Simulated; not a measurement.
# Tb4Sb4Ga2Ti2Co4, a composed functional: a self-consistent calculation at fixed positions

Program: an electronic-structure code (development build), plane waves with its own PAW datasets. The cell is a stack of two films. It was generated, and needn't be a real material.

## Input

Lengths are in Å, energies in eV and positions fractional. Keys for the starting density, mixing and convergence are left out.

```yaml
crystal:
  lattice:
    - [4.161086, 0.01442, 0.00622]
    - [-2.093031, -3.646075, -0.087866]
    - [0.032642, 0.513639, 23.118661]
  atoms:
    - { symbol: Tb, position: [0.117442, 0.210809, 0.04397] }
    - { symbol: Tb, position: [0.520453, 0.943671, 0.205133] }
    - { symbol: Tb, position: [0.796035, 0.552828, 0.388158] }
    - { symbol: Tb, position: [0.174662, 0.270431, 0.555976] }
    - { symbol: Sb, position: [0.850595, 0.593873, 0.121977] }
    - { symbol: Sb, position: [0.111629, 0.235202, 0.292316] }
    - { symbol: Sb, position: [0.455902, 0.927989, 0.469454] }
    - { symbol: Sb, position: [0.844798, 0.663475, 0.62909] }
    - { symbol: Ga, position: [0.303073, 0.375647, 0.708364] }
    - { symbol: Ga, position: [0.978812, 0.694465, 0.84871] }
    - { symbol: Ti, position: [0.577991, 0.026043, 0.784971] }
    - { symbol: Ti, position: [0.315114, 0.395491, 0.929871] }
    - { symbol: Co, position: [0.005444, 0.721407, 0.743729] }
    - { symbol: Co, position: [0.572187, 0.984408, 0.892256] }
    - { symbol: Co, position: [0.311539, 0.410912, 0.819489] }
    - { symbol: Co, position: [0.933033, 0.702787, 0.958793] }
kpoints:
  mp_grid: { grid: [5, 5, 1], shift: [0.5, 0.0, 0.5] }
magnetization:
  spin_polarized: false
scf:
  occupations: { method: fermi_dirac, width: 0.0444 }
  lower_state_search: standard
hamiltonian:
  pseudopotentials: { kind: paw }
  xc: { exchange: r2scan, correlation: pbe }
basis:
  ecutwfc: 500
```

## Result

- Free energy: -98914.0415 eV per cell, -6182.1276 eV per atom (its zero depends on the PAW datasets)
- Energy extrapolated to zero smearing: -98914.0070 eV per cell
- Valence electrons: 254
- k-points at the start of the run: 13
- Spin: not polarised

Electrons near each atom are the smooth valence density's integral over a sphere (radii in Å: Tb 1.40, Sb 1.40, Ga 1.40, Ti 1.40, Co 1.39). The spheres may overlap, only waves up to 11 Å⁻¹ are summed, and the values aren't ionic charges.

| Atom | Electrons |
|---|---|
| Tb 1 | 16.86 |
| Tb 2 | 16.74 |
| Tb 3 | 16.70 |
| Tb 4 | 16.83 |
| Sb 5 | 13.38 |
| Sb 6 | 13.24 |
| Sb 7 | 13.36 |
| Sb 8 | 13.30 |
| Ga 9 | 12.13 |
| Ga 10 | 12.55 |
| Ti 11 | 11.14 |
| Ti 12 | 11.16 |
| Co 13 | 16.96 |
| Co 14 | 16.85 |
| Co 15 | 17.02 |
| Co 16 | 16.76 |

Long-wave Fourier components of the smooth valence density, as its integral over the cell times exp(-iG·r), in electrons:

| h k l | d, Å | Re | Im |
|---|---|---|---|
| 0 0 1 | 23.100 | 26.8 | 41.2 |
| 0 0 2 | 11.550 | -9.59 | 26.2 |
| 0 0 3 | 7.700 | -17.8 | 2.17 |
| 0 0 4 | 5.775 | -0.71 | -0.35 |
| 0 0 5 | 4.620 | 5.46 | 9.35 |
| 0 0 6 | 3.850 | -18.8 | -5.22 |
| 0 1 0 | 3.636 | -15.5 | 8.62 |
| 1 -1 0 | 3.622 | 16.1 | -13.5 |
| 0 1 -1 | 3.617 | 15.1 | 22.7 |
| 1 0 0 | 3.601 | 20.9 | -12.3 |
| 1 -1 1 | 3.592 | 8.38 | 13.0 |
| 1 0 -1 | 3.569 | -11.2 | -4.52 |
| 0 1 1 | 3.567 | -8.59 | -8.71 |
| 1 -1 -1 | 3.565 | -8.02 | -11.5 |

This state isn't known to be the ground state.
